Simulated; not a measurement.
# Ir3Pt, PBE: a self-consistent calculation at fixed positions

Program: an electronic-structure code (development build), plane waves with its own PAW datasets. The cell is a known structure type with other elements put in, then strained and with its atoms displaced. It was generated, and needn't be a real material.

## Input

Lengths are in Å, energies in eV and positions fractional. Keys for the starting density, mixing and convergence are left out.

```yaml
crystal:
  lattice:
    - [3.860844, -0.002351, 0.055532]
    - [-0.002351, 3.885492, -0.051074]
    - [0.055532, -0.051074, 3.86908]
  atoms:
    - { symbol: Ir, position: [0.964209, 0.542139, 0.508391] }
    - { symbol: Ir, position: [0.538638, 0.91197, 0.477102] }
    - { symbol: Ir, position: [0.52662, 0.463719, 0.940737] }
    - { symbol: Pt, position: [0.995755, 0.978706, 0.08407] }
kpoints:
  mp_grid: { grid: [5, 5, 5], shift: [0.0, 0.0, 0.0] }
magnetization:
  spin_polarized: false
scf:
  occupations: { method: fermi_dirac }
  lower_state_search: "off"
hamiltonian:
  pseudopotentials: { kind: paw }
  xc: pbe
basis:
  ecutwfc: 420
```

## Result

- Free energy: -48324.9139 eV per cell, -12081.2285 eV per atom (its zero depends on the PAW datasets)
- Energy extrapolated to zero smearing: -48324.8367 eV per cell
- Valence electrons: 69
- k-points at the start of the run: 63
- Spin: not polarised

Electrons near each atom are the smooth valence density's integral over a sphere (radii in Å: Ir 1.40, Pt 1.40). The spheres may overlap, only waves up to 11 Å⁻¹ are summed, and the values aren't ionic charges.

| Atom | Electrons |
|---|---|
| Ir 1 | 16.70 |
| Ir 2 | 16.70 |
| Ir 3 | 16.27 |
| Pt 4 | 17.52 |

Long-wave Fourier components of the smooth valence density, as its integral over the cell times exp(-iG·r), in electrons:

| h k l | d, Å | Re | Im |
|---|---|---|---|
| 0 1 0 | 3.885 | -0.25 | 8.59 |
| 0 0 1 | 3.867 | -1.49 | -3.27 |
| 1 0 0 | 3.860 | 1.15 | 8.01 |
| 0 1 -1 | 2.777 | -0.62 | 1.92 |
| 1 0 1 | 2.772 | -0.08 | -9.19 |
| 1 -1 0 | 2.739 | 3.93 | -2.34 |
| 1 1 0 | 2.737 | 1.19 | -0.28 |
| 0 1 1 | 2.705 | 3.30 | -17.3 |
| 1 0 -1 | 2.693 | 0.34 | 3.91 |
| 1 -1 1 | 2.277 | 25.3 | -6.09 |
| 1 1 1 | 2.236 | 26.2 | 2.49 |
| 1 1 -1 | 2.232 | 25.9 | 3.95 |
| 1 -1 -1 | 2.195 | 21.1 | -3.50 |
| 0 2 0 | 1.942 | 17.6 | 6.02 |

This state isn't known to be the ground state.
